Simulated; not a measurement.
# P6Cu3LuBa2, r2SCAN: a self-consistent calculation at fixed positions

Program: an electronic-structure code (development build), plane waves with its own PAW datasets. The cell is a known structure type with other elements put in, at an estimated volume. It was generated, and needn't be a real material.

## Input

Lengths are in Å, energies in eV and positions fractional. Keys for the starting density, mixing and convergence are left out.

```yaml
crystal:
  lattice:
    - [4.233933, 0.0, 0.0]
    - [0.0, 4.233933, 0.0]
    - [0.0, 0.0, 13.056069]
  atoms:
    - { symbol: P, position: [0.0, 0.0, 0.1521] }
    - { symbol: P, position: [0.0, 0.0, 0.8479] }
    - { symbol: Cu, position: [0.0, 0.0, 0.3636] }
    - { symbol: Cu, position: [0.0, 0.0, 0.6364] }
    - { symbol: Lu, position: [0.5, 0.5, 0.5] }
    - { symbol: Ba, position: [0.5, 0.5, 0.1957] }
    - { symbol: Ba, position: [0.5, 0.5, 0.8043] }
    - { symbol: Cu, position: [0.0, 0.0, 0.0] }
    - { symbol: P, position: [0.0, 0.5, 0.3816] }
    - { symbol: P, position: [0.5, 0.0, 0.3816] }
    - { symbol: P, position: [0.0, 0.5, 0.6184] }
    - { symbol: P, position: [0.5, 0.0, 0.6184] }
kpoints:
  mp_grid: { grid: [4, 4, 2], shift: [0.0, 0.0, 0.0] }
magnetization:
  spin_polarized: false
scf:
  occupations: { method: fermi_dirac }
  lower_state_search: "off"
hamiltonian:
  pseudopotentials: { kind: paw }
  xc: r2scan
total_charge: 1
basis:
  ecutwfc: 500
```

## Result

- Free energy: -51133.2515 eV per cell, -4261.1043 eV per atom (its zero depends on the PAW datasets)
- Energy extrapolated to zero smearing: -51133.1382 eV per cell
- Valence electrons: 131
- k-points at the start of the run: 12
- Spin: not polarised

Electrons near each atom are the smooth valence density's integral over a sphere (radii in Å: P 1.39, Cu 1.40, Lu 1.40, Ba 1.40). The spheres may overlap, only waves up to 11 Å⁻¹ are summed, and the values aren't ionic charges.

| Atom | Electrons |
|---|---|
| P 1 | 4.75 |
| P 2 | 4.75 |
| Cu 3 | 19.42 |
| Cu 4 | 19.42 |
| Lu 5 | 23.29 |
| Ba 6 | 7.44 |
| Ba 7 | 7.44 |
| Cu 8 | 19.04 |
| P 9 | 4.94 |
| P 10 | 4.94 |
| P 11 | 4.94 |
| P 12 | 4.94 |

Long-wave Fourier components of the smooth valence density, as its integral over the cell times exp(-iG·r), in electrons:

| h k l | d, Å | Re | Im |
|---|---|---|---|
| 0 0 1 | 13.056 | -32.3 | 0.00 |
| 0 0 2 | 6.528 | 22.1 | 0.00 |
| 0 0 3 | 4.352 | 15.6 | 0.00 |
| 0 1 0 | 4.234 | 24.0 | 0.00 |
| 1 0 0 | 4.234 | 24.0 | 0.00 |
| 0 1 1 | 4.027 | 14.8 | 0.00 |
| 0 1 -1 | 4.027 | 14.8 | 0.00 |
| 1 0 1 | 4.027 | 14.8 | 0.00 |
| 1 0 -1 | 4.027 | 14.8 | 0.00 |
| 0 1 2 | 3.552 | -2.33 | 0.00 |
| 0 1 -2 | 3.552 | -2.33 | 0.00 |
| 1 0 2 | 3.552 | -2.33 | 0.00 |
| 1 0 -2 | 3.552 | -2.33 | 0.00 |
| 0 0 4 | 3.264 | -5.71 | 0.00 |

This state isn't known to be the ground state.
